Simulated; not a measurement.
# Os8Zr4, PBE: a self-consistent calculation at fixed positions

Program: an electronic-structure code (development build), plane waves with its own PAW datasets. The cell is a known structure type with other elements put in, then strained and with its atoms displaced. It was generated, and needn't be a real material.

## Input

Lengths are in Å, energies in eV and positions fractional. Keys for the starting density, mixing and convergence are left out.

```yaml
crystal:
  lattice:
    - [5.263775, 0.002995, -0.00682]
    - [-2.629294, 4.560318, 0.001413]
    - [-0.011205, -0.003788, 8.643689]
  atoms:
    - { symbol: Os, position: [0.836939, 0.681213, 0.2301] }
    - { symbol: Os, position: [0.189838, 0.796292, 0.758328] }
    - { symbol: Os, position: [0.34895, 0.161504, 0.233675] }
    - { symbol: Os, position: [0.155486, 0.29797, 0.722341] }
    - { symbol: Os, position: [0.837306, 0.167242, 0.270218] }
    - { symbol: Os, position: [0.612266, 0.796364, 0.719069] }
    - { symbol: Zr, position: [0.345272, 0.649592, 0.043802] }
    - { symbol: Zr, position: [0.654003, 0.302374, 0.552619] }
    - { symbol: Zr, position: [0.422177, 0.691725, 0.425973] }
    - { symbol: Zr, position: [0.598412, 0.322331, 0.94327] }
    - { symbol: Os, position: [0.006819, 0.995824, 0.988242] }
    - { symbol: Os, position: [0.973254, 0.976591, 0.495914] }
kpoints:
  mp_grid: { grid: [4, 4, 2], shift: [0.5, 0.0, 0.0] }
magnetization:
  spin_polarized: false
scf:
  occupations: { method: fermi_dirac }
  lower_state_search: "off"
hamiltonian:
  pseudopotentials: { kind: paw }
  xc: pbe
basis:
  ecutwfc: 420
```

## Result

- Free energy: -107813.1146 eV per cell, -8984.4262 eV per atom (its zero depends on the PAW datasets)
- Energy extrapolated to zero smearing: -107812.9406 eV per cell
- Valence electrons: 176
- k-points at the start of the run: 16
- Spin: not polarised

Electrons near each atom are the smooth valence density's integral over a sphere (radii in Å: Os 1.40, Zr 1.40). The spheres may overlap, only waves up to 11 Å⁻¹ are summed, and the values aren't ionic charges.

| Atom | Electrons |
|---|---|
| Os 1 | 15.12 |
| Os 2 | 15.22 |
| Os 3 | 15.05 |
| Os 4 | 15.16 |
| Os 5 | 15.13 |
| Os 6 | 15.36 |
| Zr 7 | 10.07 |
| Zr 8 | 10.07 |
| Zr 9 | 10.30 |
| Zr 10 | 10.14 |
| Os 11 | 15.00 |
| Os 12 | 15.26 |

Long-wave Fourier components of the smooth valence density, as its integral over the cell times exp(-iG·r), in electrons:

| h k l | d, Å | Re | Im |
|---|---|---|---|
| 0 0 1 | 8.644 | -2.55 | -0.03 |
| 0 1 0 | 4.562 | 20.8 | 3.12 |
| 1 0 0 | 4.562 | 7.97 | -0.18 |
| 1 -1 0 | 4.557 | 23.0 | 3.14 |
| 0 0 2 | 4.322 | -20.7 | -4.74 |
| 1 0 -1 | 4.039 | -15.7 | -6.63 |
| 0 1 -1 | 4.036 | 7.11 | 3.19 |
| 1 -1 -1 | 4.034 | 12.7 | -6.87 |
| 0 1 1 | 4.033 | -13.7 | -2.29 |
| 1 0 1 | 4.030 | 16.5 | -10.7 |
| 1 -1 1 | 4.028 | -11.0 | -12.7 |
| 1 0 -2 | 3.142 | 0.59 | 3.58 |
| 0 1 -2 | 3.139 | 2.69 | -3.72 |
| 1 -1 -2 | 3.139 | 7.35 | 2.20 |

This state isn't known to be the ground state.
